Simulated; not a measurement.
# Nb6Er2, PBE +U: a self-consistent calculation at fixed positions

Program: an electronic-structure code (development build), plane waves with its own PAW datasets. The cell is a known structure type with other elements put in, at an estimated volume. It was generated, and needn't be a real material.

## Input

Lengths are in Å, energies in eV and positions fractional. Keys for the starting density, mixing and convergence are left out.

```yaml
crystal:
  lattice:
    - [5.38375103, 0.0, 0.0]
    - [0.0, 5.38375103, 0.0]
    - [0.0, 0.0, 5.38375103]
  atoms:
    - { symbol: Nb, position: [0.25, 0.0, 0.5] }
    - { symbol: Nb, position: [0.5, 0.75, 0.0] }
    - { symbol: Nb, position: [0.75, 0.0, 0.5] }
    - { symbol: Nb, position: [0.5, 0.25, 0.0] }
    - { symbol: Nb, position: [0.0, 0.5, 0.75] }
    - { symbol: Nb, position: [0.0, 0.5, 0.25] }
    - { symbol: Er, position: [0.0, 0.0, 0.0] }
    - { symbol: Er, position: [0.5, 0.5, 0.5] }
kpoints:
  mp_grid: { grid: [4, 4, 4], shift: [0.0, 0.0, 0.0] }
magnetization:
  spin_polarized: true
scf:
  occupations: { method: fermi_dirac }
hamiltonian:
  pseudopotentials: { kind: paw }
  xc: pbe
  hubbard:
    projectors: atomic
    sites:
      - { species: Er, l: f, u: 5.35, j: 0.76 }
      - { species: Nb, l: d, u: 2.44, j: 0.57 }
basis:
  ecutwfc: 420
```

## Result

- Free energy: -51472.8054 eV per cell, -6434.1007 eV per atom (its zero depends on the PAW datasets)
- Energy extrapolated to zero smearing: -51472.6645 eV per cell
- Valence electrons: 122
- k-points at the start of the run: 36 (the crystal's symmetry wasn't imposed)
- Spin: collinear
- Total spin moment of the cell: about 7.7 μB

Electrons near each atom are the smooth valence density's integral over a sphere (radii in Å: Nb 1.40, Er 1.40). The spheres may overlap, only waves up to 11 Å⁻¹ are summed, and the values aren't ionic charges. The spin moments are the program's own, from other spheres that don't overlap.

| Atom | Electrons | Spin moment, μB |
|---|---|---|
| Nb 1 | 11.45 | 0.14 |
| Nb 2 | 11.45 | 0.14 |
| Nb 3 | 11.45 | 0.14 |
| Nb 4 | 11.45 | 0.14 |
| Nb 5 | 11.45 | 0.14 |
| Nb 6 | 11.45 | 0.14 |
| Er 7 | 20.23 | 3.11 |
| Er 8 | 20.23 | 3.11 |

Long-wave Fourier components of the smooth valence density, as its integral over the cell times exp(-iG·r), in electrons:

| h k l | d, Å | Re | Im |
|---|---|---|---|
| 0 1 1 | 3.807 | 15.9 | 0.00 |
| 0 1 -1 | 3.807 | 15.9 | 0.00 |
| 1 0 1 | 3.807 | 15.9 | 0.00 |
| 1 0 -1 | 3.807 | 15.9 | 0.00 |
| 1 1 0 | 3.807 | 15.9 | 0.00 |
| 1 -1 0 | 3.807 | 15.9 | 0.00 |
| 0 0 2 | 2.692 | 38.5 | 0.00 |
| 0 2 0 | 2.692 | 38.5 | 0.00 |
| 2 0 0 | 2.692 | 38.5 | 0.00 |
| 0 1 2 | 2.408 | 20.2 | 0.00 |
| 0 1 -2 | 2.408 | 20.2 | 0.00 |
| 0 2 1 | 2.408 | -20.2 | 0.00 |
| 0 2 -1 | 2.408 | -20.2 | 0.00 |
| 1 0 2 | 2.408 | -20.2 | 0.00 |

This state isn't known to be the ground state. An open f shell has many self-consistent states, and a run often ends in a higher one.
